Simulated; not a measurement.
# KCo3N, a composed functional: a self-consistent calculation at fixed positions

Program: an electronic-structure code (development build), plane waves with its own PAW datasets. The cell is a known structure type with other elements put in, then strained and with its atoms displaced. It was generated, and needn't be a real material.

## Input

Lengths are in Å, energies in eV and positions fractional. Keys for the starting density, mixing and convergence are left out.

```yaml
crystal:
  lattice:
    - [4.011814, -0.013752, -0.008138]
    - [-0.013752, 4.001125, -0.024484]
    - [-0.008138, -0.024484, 3.974562]
  atoms:
    - { symbol: K, position: [0.003766, 0.94679, 0.02524] }
    - { symbol: Co, position: [0.006124, 0.516435, 0.534122], spin: 3.0 }
    - { symbol: Co, position: [0.526842, 0.975768, 0.562723], spin: 3.0 }
    - { symbol: Co, position: [0.500287, 0.552274, 0.977095], spin: 3.0 }
    - { symbol: "N", position: [0.475992, 0.480465, 0.512018] }
kpoints:
  mp_grid: { grid: [5, 5, 5], shift: [0, 0, 0] }
magnetization:
  spin_polarized: true
scf:
  occupations: { method: fermi_dirac, width: 0.0281 }
hamiltonian:
  pseudopotentials: { kind: paw }
  xc:
    exchange: pbe
    correlation: pbe
    exx: { coeff: 0.134, omega: 0.232 }
basis:
  ecutwfc: 420
```

## Result

- Free energy: -17292.8829 eV per cell, -3458.5766 eV per atom (its zero depends on the PAW datasets)
- Energy extrapolated to zero smearing: -17292.8824 eV per cell
- Valence electrons: 65
- k-points at the start of the run: 63
- Spin: collinear
- Total spin moment of the cell: about 5.0 μB

Electrons near each atom are the smooth valence density's integral over a sphere (radii in Å: K 1.40, Co 1.39, N 1.02). The spheres may overlap, only waves up to 11 Å⁻¹ are summed, and the values aren't ionic charges. The spin moments are the program's own, from other spheres that don't overlap.

| Atom | Electrons | Spin moment, μB |
|---|---|---|
| K 1 | 8.34 | -0.06 |
| Co 2 | 16.79 | 1.64 |
| Co 3 | 16.74 | 1.71 |
| Co 4 | 16.90 | 1.59 |
| N 5 | 4.98 | 0.12 |

Long-wave Fourier components of the smooth valence density, as its integral over the cell times exp(-iG·r), in electrons:

| h k l | d, Å | Re | Im |
|---|---|---|---|
| 1 0 0 | 4.012 | -11.6 | 1.10 |
| 0 1 0 | 4.001 | -11.5 | 9.80 |
| 0 0 1 | 3.974 | -10.6 | 9.83 |
| 1 -1 0 | 2.843 | -4.59 | 5.46 |
| 0 1 -1 | 2.837 | -1.84 | 3.47 |
| 1 0 -1 | 2.829 | -4.39 | 3.76 |
| 1 1 0 | 2.823 | -5.22 | 0.28 |
| 1 0 1 | 2.818 | -5.79 | -5.82 |
| 0 1 1 | 2.802 | -4.47 | 2.27 |
| 1 -1 1 | 2.318 | 29.1 | -5.46 |
| 1 1 -1 | 2.314 | 31.2 | 0.61 |
| 1 -1 -1 | 2.306 | 32.7 | 4.71 |
| 1 1 1 | 2.289 | 31.4 | -9.97 |
| 2 0 0 | 2.006 | 33.3 | -3.50 |

This state isn't known to be the ground state.
